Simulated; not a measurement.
# Te6CdSn, PBE: a self-consistent calculation at fixed positions

Program: an electronic-structure code (development build), plane waves with its own PAW datasets. The cell is a known structure type with other elements put in, then strained and with its atoms displaced. It was generated, and needn't be a real material.

## Input

Lengths are in Å, energies in eV and positions fractional. Keys for the starting density, mixing and convergence are left out.

```yaml
crystal:
  lattice:
    - [7.134337, 0.064255, 0.020944]
    - [-3.511522, 6.047534, -0.011546]
    - [-0.018285, -4.054217, 6.325597]
  atoms:
    - { symbol: Te, position: [0.460445, 0.300657, 0.299939] }
    - { symbol: Te, position: [0.993957, 0.47976, 0.23461] }
    - { symbol: Te, position: [0.778838, 0.805325, 0.204345] }
    - { symbol: Te, position: [0.528613, 0.727563, 0.757691] }
    - { symbol: Te, position: [0.011632, 0.560898, 0.755876] }
    - { symbol: Te, position: [0.18256, 0.165143, 0.742046] }
    - { symbol: Cd, position: [0.520826, 0.957866, 0.469085] }
    - { symbol: Sn, position: [0.956155, 0.015391, 0.985858] }
kpoints:
  mp_grid: { grid: [3, 4, 3], shift: [0.0, 0.5, 0.0] }
magnetization:
  spin_polarized: false
scf:
  occupations: { method: fermi_dirac, width: 0.066 }
  lower_state_search: "off"
hamiltonian:
  pseudopotentials: { kind: paw }
  xc: pbe
basis:
  ecutwfc: 420
```

## Result

- Free energy: -56155.7089 eV per cell, -7019.4636 eV per atom (its zero depends on the PAW datasets)
- Energy extrapolated to zero smearing: -56155.6501 eV per cell
- Valence electrons: 130
- k-points at the start of the run: 18
- Spin: not polarised

Electrons near each atom are the smooth valence density's integral over a sphere (radii in Å: Te 1.40, Cd 1.40, Sn 1.40). The spheres may overlap, only waves up to 11 Å⁻¹ are summed, and the values aren't ionic charges.

| Atom | Electrons |
|---|---|
| Te 1 | 13.90 |
| Te 2 | 13.97 |
| Te 3 | 14.06 |
| Te 4 | 14.02 |
| Te 5 | 13.91 |
| Te 6 | 13.99 |
| Cd 7 | 18.53 |
| Sn 8 | 12.44 |

Long-wave Fourier components of the smooth valence density, as its integral over the cell times exp(-iG·r), in electrons:

| h k l | d, Å | Re | Im |
|---|---|---|---|
| 0 0 1 | 6.325 | -4.19 | -1.18 |
| 1 0 0 | 5.904 | 2.47 | 5.10 |
| 1 -1 0 | 5.802 | 6.56 | 10.3 |
| 0 1 -1 | 5.790 | 2.75 | 0.02 |
| 1 0 -1 | 5.179 | 12.5 | -0.45 |
| 1 -1 1 | 5.146 | 12.1 | 4.74 |
| 0 1 0 | 5.117 | 7.84 | 8.09 |
| 1 0 1 | 3.777 | 46.0 | 10.9 |
| 0 1 -2 | 3.740 | 31.5 | -5.41 |
| 1 -1 -1 | 3.736 | 33.2 | -0.66 |
| 2 -1 0 | 3.567 | -10.4 | -5.31 |
| 1 1 -1 | 3.551 | -8.14 | -4.37 |
| 1 -2 1 | 3.497 | 7.85 | -5.23 |
| 1 -1 2 | 3.231 | -7.88 | 2.15 |

This state isn't known to be the ground state.
